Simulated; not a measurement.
# ScGa3, a composed functional: a self-consistent calculation at fixed positions

Program: an electronic-structure code (development build), plane waves with its own PAW datasets. The cell is strained, with displaced atoms. It was generated, and needn't be a real material.

## Input

Lengths are in Å, energies in eV and positions fractional. Keys for the starting density, mixing and convergence are left out.

```yaml
crystal:
  lattice:
    - [4.206258, 0.004792, -0.036417]
    - [0.004792, 4.20095, -0.079807]
    - [-0.036417, -0.079807, 4.248911]
  atoms:
    - { symbol: Sc, position: [0.033469, 0.989513, 0.027605] }
    - { symbol: Ga, position: [0.959483, 0.376877, 0.544556] }
    - { symbol: Ga, position: [0.552252, 0.007748, 0.499347] }
    - { symbol: Ga, position: [0.501428, 0.534901, 0.002118] }
kpoints:
  mp_grid: { grid: [3, 3, 3], shift: [0, 0, 0] }
magnetization:
  spin_polarized: false
scf:
  occupations: { method: methfessel_paxton, width: 0.022 }
hamiltonian:
  pseudopotentials: { kind: paw }
  xc: { exchange: pbe, correlation: pbe, exx: { coeff: 0.184 } }
basis:
  ecutwfc: 420
```

## Result

The hybrid ran on the mesh above. Its free energy and density were then corrected to a 4×4×4 mesh, by adding the change that a PBE run showed between the two meshes.

- Free energy: -13487.1713 eV per cell, -3371.7928 eV per atom (its zero depends on the PAW datasets)
- Valence electrons: 50
- k-points at the start of the run: 14
- Spin: not polarised

Electrons near each atom are the smooth valence density's integral over a sphere (radii in Å: Sc 1.40, Ga 1.40). The spheres may overlap, only waves up to 11 Å⁻¹ are summed, and the values aren't ionic charges.

| Atom | Electrons |
|---|---|
| Sc 1 | 9.54 |
| Ga 2 | 12.14 |
| Ga 3 | 12.11 |
| Ga 4 | 11.97 |

Long-wave Fourier components of the smooth valence density, as its integral over the cell times exp(-iG·r), in electrons:

| h k l | d, Å | Re | Im |
|---|---|---|---|
| 0 0 1 | 4.246 | -2.29 | 1.34 |
| 1 0 0 | 4.206 | -2.54 | 4.48 |
| 0 1 0 | 4.199 | 0.62 | -5.09 |
| 0 1 -1 | 3.043 | -7.44 | 11.8 |
| 1 0 -1 | 3.014 | -2.05 | -7.88 |
| 1 1 0 | 2.974 | 1.88 | -7.36 |
| 1 -1 0 | 2.969 | -1.77 | 7.23 |
| 1 0 1 | 2.963 | -3.77 | -4.75 |
| 0 1 1 | 2.931 | -3.75 | 6.06 |
| 1 1 -1 | 2.482 | 22.7 | 3.21 |
| 1 -1 1 | 2.450 | 25.8 | -8.57 |
| 1 -1 -1 | 2.417 | 28.1 | -2.86 |
| 1 1 1 | 2.393 | 25.4 | -0.97 |
| 0 0 2 | 2.123 | 24.7 | -5.44 |

This state isn't known to be the ground state.
